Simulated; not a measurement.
# Cu2K2O4, PBEsol +U: a self-consistent calculation at fixed positions

Program: an electronic-structure code (development build), plane waves with its own PAW datasets. The cell matches entry 1530993 of the Crystallography Open Database, at 0.989 times its volume per atom.

## Input

Lengths are in Å, energies in eV and positions fractional. Keys for the starting density, mixing and convergence are left out.

```yaml
crystal:
  lattice:
    - [4.358497, 0.0, 0.0]
    - [2.179248, -5.827435, 0.0]
    - [0.0, 0.0, -5.396566]
  atoms:
    - { symbol: Cu, position: [0.0059, 0.9882, 0.75] }
    - { symbol: Cu, position: [0.9941, 0.0118, 0.25] }
    - { symbol: K, position: [0.3005, 0.399, 0.75] }
    - { symbol: K, position: [0.6995, 0.601, 0.25] }
    - { symbol: O, position: [0.1049, 0.7902, 0.0] }
    - { symbol: O, position: [0.8951, 0.2098, 0.5] }
    - { symbol: O, position: [0.8951, 0.2098, 0.0] }
    - { symbol: O, position: [0.1049, 0.7902, 0.5] }
kpoints:
  mp_grid: { grid: [5, 3, 4], shift: [0.5, 0.0, 0.5] }
magnetization:
  spin_polarized: false
scf:
  occupations: { method: fermi_dirac }
  lower_state_search: "off"
hamiltonian:
  pseudopotentials: { kind: paw }
  xc: pbesol
  hubbard:
    projectors: all-electron-ortho-atomic
    sites: [{ species: Cu, l: d, u_eff: 5.72 }]
basis:
  ecutwfc: 420
```

## Result

- Free energy: -18447.9046 eV per cell, -2305.9881 eV per atom (its zero depends on the PAW datasets)
- Energy extrapolated to zero smearing: -18447.9038 eV per cell
- Valence electrons: 80
- k-points at the start of the run: 16
- Spin: not polarised

Electrons near each atom are the smooth valence density's integral over a sphere (radii in Å: Cu 1.40, K 1.40, O 0.95). The spheres may overlap, only waves up to 11 Å⁻¹ are summed, and the values aren't ionic charges.

| Atom | Electrons |
|---|---|
| Cu 1 | 20.03 |
| Cu 2 | 20.03 |
| K 3 | 7.87 |
| K 4 | 7.87 |
| O 5 | 5.62 |
| O 6 | 5.62 |
| O 7 | 5.62 |
| O 8 | 5.62 |

Eigenvalues of the Hubbard occupation matrices (for one spin):

- Cu 1 3d: 0.67 0.98 1.00 1.00 1.00
- Cu 2 3d: 0.67 0.98 1.00 1.00 1.00

Long-wave Fourier components of the smooth valence density, as its integral over the cell times exp(-iG·r), in electrons:

| h k l | d, Å | Re | Im |
|---|---|---|---|
| 0 1 0 | 5.827 | 28.4 | 0.00 |
| 1 0 0 | 4.082 | 44.6 | 0.00 |
| 1 1 0 | 4.082 | 44.6 | 0.00 |
| 0 1 1 | 3.959 | 5.03 | 0.00 |
| 0 1 -1 | 3.959 | -5.03 | 0.00 |
| 1 0 1 | 3.256 | 11.5 | 0.00 |
| 1 0 -1 | 3.256 | -11.5 | 0.00 |
| 1 1 1 | 3.256 | -11.5 | 0.00 |
| 1 1 -1 | 3.256 | 11.5 | 0.00 |
| 0 2 0 | 2.914 | 15.5 | 0.00 |
| 1 2 0 | 2.900 | 29.2 | 0.00 |
| 1 -1 0 | 2.900 | 29.2 | 0.00 |
| 0 0 2 | 2.698 | -19.8 | 0.00 |
| 0 2 1 | 2.564 | -12.2 | 0.00 |

This state isn't known to be the ground state.
